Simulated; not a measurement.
# Mg4B8, a composed functional: a self-consistent calculation at fixed positions

Program: an electronic-structure code (development build), plane waves with its own PAW datasets. The cell is disordered. It was generated, and needn't be a real material.

## Input

Lengths are in Å, energies in eV and positions fractional. Keys for the starting density, mixing and convergence are left out.

```yaml
crystal:
  lattice:
    - [4.453398, 0.135465, 0.956874]
    - [-0.364353, 4.319441, 0.495824]
    - [-0.275379, 0.662438, 6.30185]
  atoms:
    - { symbol: Mg, position: [0.891981, 0.593027, 0.446582] }
    - { symbol: Mg, position: [0.511031, 0.854788, 0.700608] }
    - { symbol: Mg, position: [0.704789, 0.312453, 0.854061] }
    - { symbol: Mg, position: [0.344654, 0.442315, 0.18365] }
    - { symbol: B, position: [0.87779, 0.490964, 0.116674] }
    - { symbol: B, position: [0.996681, 0.928998, 0.777236] }
    - { symbol: B, position: [0.679554, 0.860194, 0.101235] }
    - { symbol: B, position: [0.41793, 0.347497, 0.538434] }
    - { symbol: B, position: [0.23206, 0.001915, 0.982717] }
    - { symbol: B, position: [0.956188, 0.07157, 0.219934] }
    - { symbol: B, position: [0.128722, 0.057585, 0.471487] }
    - { symbol: B, position: [0.426793, 0.804041, 0.373797] }
kpoints:
  mp_grid: { grid: [4, 4, 3], shift: [0.0, 0.5, 0.0] }
magnetization:
  spin_polarized: false
scf:
  occupations: { method: fermi_dirac, width: 0.0443 }
  lower_state_search: "off"
hamiltonian:
  pseudopotentials: { kind: paw }
  xc: { exchange: r2scan, correlation: pbe }
basis:
  ecutwfc: 500
```

## Result

- Free energy: -8947.7882 eV per cell, -745.6490 eV per atom (its zero depends on the PAW datasets)
- Energy extrapolated to zero smearing: -8947.7766 eV per cell
- Valence electrons: 64
- k-points at the start of the run: 24
- Spin: not polarised

Electrons near each atom are the smooth valence density's integral over a sphere (radii in Å: Mg 1.40, B 1.15). The spheres may overlap, only waves up to 11 Å⁻¹ are summed, and the values aren't ionic charges.

| Atom | Electrons |
|---|---|
| Mg 1 | 9.50 |
| Mg 2 | 9.54 |
| Mg 3 | 9.56 |
| Mg 4 | 9.68 |
| B 5 | 2.91 |
| B 6 | 2.80 |
| B 7 | 2.95 |
| B 8 | 2.71 |
| B 9 | 2.74 |
| B 10 | 3.04 |
| B 11 | 3.05 |
| B 12 | 2.92 |

Long-wave Fourier components of the smooth valence density, as its integral over the cell times exp(-iG·r), in electrons:

| h k l | d, Å | Re | Im |
|---|---|---|---|
| 0 0 1 | 6.086 | -1.53 | -0.02 |
| 1 0 0 | 4.481 | -6.08 | 5.27 |
| 0 1 0 | 4.246 | -6.07 | 1.42 |
| 1 0 1 | 3.965 | -12.7 | -6.46 |
| 0 1 1 | 3.928 | 0.29 | 1.33 |
| 1 0 -1 | 3.333 | 4.93 | 6.88 |
| 1 -1 0 | 3.193 | -2.19 | -2.27 |
| 0 1 -1 | 3.160 | 1.13 | -19.4 |
| 0 0 2 | 3.043 | -5.10 | 0.66 |
| 1 1 1 | 3.035 | 19.9 | 6.74 |
| 1 1 0 | 2.982 | -1.76 | -2.80 |
| 1 -1 -1 | 2.879 | -1.09 | 14.4 |
| 0 1 2 | 2.794 | 0.95 | -1.15 |
| 1 -1 1 | 2.778 | 2.50 | -8.13 |

This state isn't known to be the ground state.
